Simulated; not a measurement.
# CaAuBi, PBE: a self-consistent calculation at fixed positions

Program: an electronic-structure code (development build), plane waves with its own PAW datasets. The cell is strained, with displaced atoms. It was generated, and needn't be a real material.

## Input

Lengths are in Å, energies in eV and positions fractional. Keys for the starting density, mixing and convergence are left out.

```yaml
crystal:
  lattice:
    - [-0.022086, 3.410173, 3.470054]
    - [3.529316, -0.070225, 3.518193]
    - [3.553938, 3.482933, -0.094847]
  atoms:
    - { symbol: Ca, position: [0.01141, 0.978588, 0.988498] }
    - { symbol: Au, position: [0.209696, 0.229119, 0.281184] }
    - { symbol: Bi, position: [0.488386, 0.480915, 0.524297] }
kpoints:
  mp_grid: { grid: [5, 5, 4], shift: [0.0, 0.0, 0.5] }
magnetization:
  spin_polarized: false
scf:
  occupations: { method: fermi_dirac }
  lower_state_search: "off"
hamiltonian:
  pseudopotentials: { kind: paw }
  xc: pbe
basis:
  ecutwfc: 420
```

## Result

- Free energy: -27364.8648 eV per cell, -9121.6216 eV per atom (its zero depends on the PAW datasets)
- Energy extrapolated to zero smearing: -27364.8577 eV per cell
- Valence electrons: 44
- k-points at the start of the run: 50
- Spin: not polarised

Electrons near each atom are the smooth valence density's integral over a sphere (radii in Å: Ca 1.40, Au 1.40, Bi 1.40). The spheres may overlap, only waves up to 11 Å⁻¹ are summed, and the values aren't ionic charges.

| Atom | Electrons |
|---|---|
| Ca 1 | 8.43 |
| Au 2 | 17.85 |
| Bi 3 | 12.85 |

Long-wave Fourier components of the smooth valence density, as the integral over the cell of the density times exp(-iG·r), in electrons:

| h k l | d, Å | Re | Im |
|---|---|---|---|
| 0 0 1 | 4.144 | -6.23 | -12.3 |
| 0 1 0 | 4.106 | -1.52 | -14.8 |
| 1 0 0 | 4.030 | 0.25 | -15.2 |
| 1 1 1 | 3.997 | -6.10 | 14.6 |
| 0 1 1 | 3.552 | 2.15 | 1.85 |
| 1 1 0 | 3.539 | 3.05 | -2.84 |
| 1 0 1 | 3.479 | 2.18 | -1.49 |
| 0 1 -1 | 2.533 | 20.2 | 5.17 |
| 1 0 -1 | 2.524 | 19.7 | 5.00 |
| 1 2 1 | 2.491 | 19.8 | 5.28 |
| 1 1 2 | 2.486 | 20.3 | 0.21 |
| 1 -1 0 | 2.485 | 20.3 | -0.08 |
| 2 1 1 | 2.432 | 19.0 | 4.99 |
| 1 1 -1 | 2.164 | 3.67 | -8.35 |

This state isn't known to be the ground state.
